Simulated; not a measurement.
# Ti4Ni4, r2SCAN: a self-consistent calculation at fixed positions

Program: an electronic-structure code (development build), plane waves with its own PAW datasets. The cell is a crystal's, with a point defect. It was generated, and needn't be a real material.

## Input

Lengths are in Å, energies in eV and positions fractional. Keys for the starting density, mixing and convergence are left out.

```yaml
crystal:
  lattice:
    - [4.695889, 0.03675, 0.019559]
    - [0.033474, 4.216034, -0.011327]
    - [-0.669877, -0.020847, 5.77424]
  atoms:
    - { symbol: Ti, position: [0.206649, 0.753604, 0.022029] }
    - { symbol: Ni, position: [0.261861, 0.712955, 0.566288] }
    - { symbol: Ni, position: [0.818454, 0.268834, 0.529744] }
    - { symbol: Ni, position: [0.805882, 0.226232, 0.979348] }
    - { symbol: Ti, position: [0.266704, 0.261494, 0.247449] }
    - { symbol: Ti, position: [0.306632, 0.255015, 0.753926] }
    - { symbol: Ni, position: [0.700718, 0.751011, 0.252942] }
    - { symbol: Ti, position: [0.705146, 0.748417, 0.743441] }
kpoints:
  mp_grid: { grid: [4, 4, 3], shift: [0.5, 0.0, 0.0] }
magnetization:
  spin_polarized: false
scf:
  occupations: { method: fermi_dirac }
  lower_state_search: "off"
hamiltonian:
  pseudopotentials: { kind: paw }
  xc: r2scan
basis:
  ecutwfc: 500
```

## Result

- Free energy: -33398.4597 eV per cell, -4174.8075 eV per atom (its zero depends on the PAW datasets)
- Energy extrapolated to zero smearing: -33398.3066 eV per cell
- Valence electrons: 120
- k-points at the start of the run: 24
- Spin: not polarised

Electrons near each atom are the smooth valence density's integral over a sphere (radii in Å: Ti 1.40, Ni 1.38). The spheres may overlap, only waves up to 11 Å⁻¹ are summed, and the values aren't ionic charges.

| Atom | Electrons |
|---|---|
| Ti 1 | 11.18 |
| Ni 2 | 18.02 |
| Ni 3 | 17.71 |
| Ni 4 | 17.81 |
| Ti 5 | 10.93 |
| Ti 6 | 11.25 |
| Ni 7 | 17.50 |
| Ti 8 | 11.16 |

Long-wave Fourier components of the smooth valence density, as its integral over the cell times exp(-iG·r), in electrons:

| h k l | d, Å | Re | Im |
|---|---|---|---|
| 0 0 1 | 5.777 | -5.10 | 4.21 |
| 1 0 0 | 4.667 | 1.67 | 10.3 |
| 0 1 0 | 4.216 | -3.85 | -0.12 |
| 1 0 -1 | 3.845 | -3.78 | 3.92 |
| 1 0 1 | 3.448 | 8.45 | 6.34 |
| 0 1 -1 | 3.414 | 0.61 | -4.66 |
| 0 1 1 | 3.397 | 13.5 | -7.17 |
| 1 1 0 | 3.152 | 11.8 | -8.22 |
| 1 -1 0 | 3.105 | -10.8 | 16.7 |
| 0 0 2 | 2.889 | 6.69 | -13.3 |
| 1 1 -1 | 2.864 | -1.00 | -10.4 |
| 1 -1 -1 | 2.818 | 4.91 | 10.8 |
| 1 1 1 | 2.679 | -5.62 | 18.4 |
| 1 -1 1 | 2.659 | 6.30 | -17.4 |

This state isn't known to be the ground state.
